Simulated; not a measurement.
# HgSe, a composed functional: a self-consistent calculation at fixed positions

Program: an electronic-structure code (development build), plane waves with its own PAW datasets. The cell matches entry 1538962 of the Crystallography Open Database, at 1.015 times its volume per atom.

## Input

Lengths are in Å, energies in eV and positions fractional. Keys for the starting density, mixing and convergence are left out.

```yaml
crystal:
  lattice:
    - [0.0, 3.05095537, 3.05095537]
    - [3.05095537, 0.0, 3.05095537]
    - [3.05095537, 3.05095537, 0.0]
  atoms:
    - { symbol: Hg, position: [0.0, 0.0, 0.0] }
    - { symbol: Se, position: [0.25, 0.25, 0.25] }
kpoints:
  mp_grid: { grid: [5, 5, 5], shift: [0.0, 0.0, 0.0] }
magnetization:
  spin_polarized: false
scf:
  occupations: { method: fermi_dirac }
  lower_state_search: "off"
hamiltonian:
  pseudopotentials: { kind: paw }
  xc: { exchange: r2scan, correlation: pbesol }
basis:
  ecutwfc: 500
```

## Result

- Free energy: -19326.6020 eV per cell, -9663.3010 eV per atom (its zero depends on the PAW datasets)
- Energy extrapolated to zero smearing: -19326.5997 eV per cell
- Valence electrons: 36
- k-points at the start of the run: 10
- Spin: not polarised

Electrons near each atom are the smooth valence density's integral over a sphere (radii in Å: Hg 1.40, Se 1.40). The spheres may overlap, only waves up to 11 Å⁻¹ are summed, and the values aren't ionic charges.

| Atom | Electrons |
|---|---|
| Hg 1 | 18.60 |
| Se 2 | 15.08 |

Long-wave Fourier components of the smooth valence density, as its integral over the cell times exp(-iG·r), in electrons:

| h k l | d, Å | Re | Im |
|---|---|---|---|
| 0 0 1 | 3.523 | 14.0 | -12.0 |
| 0 1 0 | 3.523 | 14.0 | -12.0 |
| 1 0 0 | 3.523 | 14.0 | -12.0 |
| 1 1 1 | 3.523 | 14.0 | 12.0 |
| 0 1 1 | 3.051 | 1.67 | 0.00 |
| 1 0 1 | 3.051 | 1.67 | 0.00 |
| 1 1 0 | 3.051 | 1.67 | 0.00 |
| 0 1 -1 | 2.157 | 17.1 | 0.00 |
| 1 0 -1 | 2.157 | 17.1 | 0.00 |
| 1 1 2 | 2.157 | 17.1 | 0.00 |
| 1 2 1 | 2.157 | 17.1 | 0.00 |
| 1 -1 0 | 2.157 | 17.1 | 0.00 |
| 2 1 1 | 2.157 | 17.1 | 0.00 |
| 0 1 2 | 1.840 | 6.76 | 7.10 |

This state isn't known to be the ground state.
